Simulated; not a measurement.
# YbP2Rh2MgPt3, PBE: a self-consistent calculation at fixed positions

Program: an electronic-structure code (development build), plane waves with its own PAW datasets. The cell is a stack of two films. It was generated, and needn't be a real material.

## Input

Lengths are in Å, energies in eV and positions fractional. Keys for the starting density, mixing and convergence are left out.

```yaml
crystal:
  lattice:
    - [3.92192, 0.032384, 0.026241]
    - [0.033063, 4.089759, 0.016054]
    - [0.065741, 0.039393, 9.682052]
  atoms:
    - { symbol: Yb, position: [0.255941, 0.167754, 0.22471] }
    - { symbol: P, position: [0.743681, 0.724359, 0.337096] }
    - { symbol: P, position: [0.809755, 0.678968, 0.071399] }
    - { symbol: Rh, position: [0.269703, 0.707844, 0.448216] }
    - { symbol: Rh, position: [0.787292, 0.258688, 0.442783] }
    - { symbol: Mg, position: [0.934958, 0.513386, 0.840856] }
    - { symbol: Pt, position: [0.887935, 0.040887, 0.667127] }
    - { symbol: Pt, position: [0.400318, 0.533331, 0.645882] }
    - { symbol: Pt, position: [0.398853, 0.964678, 0.862934] }
kpoints:
  mp_grid: { grid: [5, 5, 2], shift: [0.0, 0.5, 0.0] }
magnetization:
  spin_polarized: false
scf:
  occupations: { method: gaussian, width: 0.1211 }
  lower_state_search: "off"
hamiltonian:
  pseudopotentials: { kind: paw }
  xc: pbe
basis:
  ecutwfc: 420
```

## Result

- Free energy: -67605.3864 eV per cell, -7511.7096 eV per atom (its zero depends on the PAW datasets)
- Energy extrapolated to zero smearing: -67605.3486 eV per cell
- Valence electrons: 132
- k-points at the start of the run: 26
- Spin: not polarised

Electrons near each atom are the smooth valence density's integral over a sphere (radii in Å: Yb 1.40, P 1.39, Rh 1.40, Mg 1.40, Pt 1.40). The spheres may overlap, only waves up to 11 Å⁻¹ are summed, and the values aren't ionic charges.

| Atom | Electrons |
|---|---|
| Yb 1 | 22.09 |
| P 2 | 5.52 |
| P 3 | 4.32 |
| Rh 4 | 17.17 |
| Rh 5 | 16.78 |
| Mg 6 | 9.39 |
| Pt 7 | 17.13 |
| Pt 8 | 17.43 |
| Pt 9 | 16.89 |

Long-wave Fourier components of the smooth valence density, as its integral over the cell times exp(-iG·r), in electrons:

| h k l | d, Å | Re | Im |
|---|---|---|---|
| 0 0 1 | 9.681 | -27.7 | 10.1 |
| 0 0 2 | 4.841 | -13.8 | 7.27 |
| 0 1 0 | 4.089 | 8.69 | -8.60 |
| 1 0 0 | 3.921 | -2.41 | -17.6 |
| 0 1 1 | 3.778 | -5.32 | -2.19 |
| 0 1 -1 | 3.756 | 25.0 | 3.87 |
| 1 0 1 | 3.651 | -14.4 | -6.18 |
| 1 0 -1 | 3.618 | 10.8 | -2.77 |
| 0 0 3 | 3.227 | -11.7 | 4.99 |
| 0 1 2 | 3.136 | -19.7 | 15.7 |
| 0 1 -2 | 3.112 | -5.10 | 13.3 |
| 1 0 2 | 3.067 | -3.51 | 12.2 |
| 1 0 -2 | 3.027 | 0.53 | 14.2 |
| 1 1 0 | 2.854 | 8.18 | -10.7 |

This state isn't known to be the ground state.
